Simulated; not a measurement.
# Rb2Nb2O6, a composed functional: a self-consistent calculation at fixed positions

Program: an electronic-structure code (development build), plane waves with its own PAW datasets. The cell is strained, with displaced atoms. It was generated, and needn't be a real material.

## Input

Lengths are in Å, energies in eV and positions fractional. Keys for the starting density, mixing and convergence are left out.

```yaml
crystal:
  lattice:
    - [-3.972057, -2.959185, -2.987141]
    - [-0.045705, -2.983491, 3.073496]
    - [-3.838942, 2.805261, 2.958753]
  atoms:
    - { symbol: Rb, position: [0.001977, 0.024407, 0.004832] }
    - { symbol: Rb, position: [0.502665, 0.985952, 0.495942] }
    - { symbol: Nb, position: [0.488483, 0.528319, 0.006435] }
    - { symbol: Nb, position: [0.970791, 0.534946, 0.512376] }
    - { symbol: O, position: [0.281741, 0.451127, 0.724251] }
    - { symbol: O, position: [0.766217, 0.458689, 0.23552] }
    - { symbol: O, position: [0.004798, 0.944866, 0.490155] }
    - { symbol: O, position: [0.489758, 0.971084, 0.984806] }
    - { symbol: O, position: [0.277457, 0.484141, 0.232041] }
    - { symbol: O, position: [0.75808, 0.502805, 0.728402] }
kpoints:
  mp_grid: { grid: [3, 4, 3], shift: [0.0, 0.5, 0.0] }
magnetization:
  spin_polarized: false
scf:
  occupations: { method: fermi_dirac }
  lower_state_search: "off"
hamiltonian:
  pseudopotentials: { kind: paw }
  xc:
    exchange: { pbe: { weight: 1.0, kappa: 0.708, mu: 0.1218 } }
    correlation: pbesol
basis:
  ecutwfc: 420
```

## Result

- Free energy: -18790.7316 eV per cell, -1879.0732 eV per atom (its zero depends on the PAW datasets)
- Energy extrapolated to zero smearing: -18790.7316 eV per cell
- Valence electrons: 80
- k-points at the start of the run: 18
- Spin: not polarised

Electrons near each atom are the smooth valence density's integral over a sphere (radii in Å: Rb 1.40, Nb 1.40, O 0.95). The spheres may overlap, only waves up to 11 Å⁻¹ are summed, and the values aren't ionic charges.

| Atom | Electrons |
|---|---|
| Rb 1 | 7.55 |
| Rb 2 | 7.56 |
| Nb 3 | 12.14 |
| Nb 4 | 12.46 |
| O 5 | 5.69 |
| O 6 | 5.75 |
| O 7 | 5.76 |
| O 8 | 5.67 |
| O 9 | 5.72 |
| O 10 | 5.78 |

Long-wave Fourier components of the smooth valence density, as the integral over the cell of the density times exp(-iG·r), in electrons:

| h k l | d, Å | Re | Im |
|---|---|---|---|
| 1 0 0 | 5.774 | -1.43 | 0.74 |
| 0 0 1 | 5.587 | -0.50 | 0.11 |
| 0 1 0 | 4.281 | -16.1 | 2.57 |
| 1 0 -1 | 4.137 | -15.8 | -2.39 |
| 1 0 1 | 3.903 | -15.6 | -2.72 |
| 0 1 1 | 3.461 | 0.12 | -2.50 |
| 1 -1 0 | 3.446 | 1.80 | -1.57 |
| 1 1 0 | 3.431 | 0.02 | -1.29 |
| 0 1 -1 | 3.338 | 0.96 | -1.90 |
| 1 -1 -1 | 3.022 | 11.1 | 5.94 |
| 1 1 -1 | 2.930 | 12.5 | -0.52 |
| 1 1 1 | 2.917 | 12.7 | -7.06 |
| 2 0 0 | 2.887 | 12.0 | 7.95 |
| 1 -1 1 | 2.852 | 11.7 | 7.43 |

This state isn't known to be the ground state.
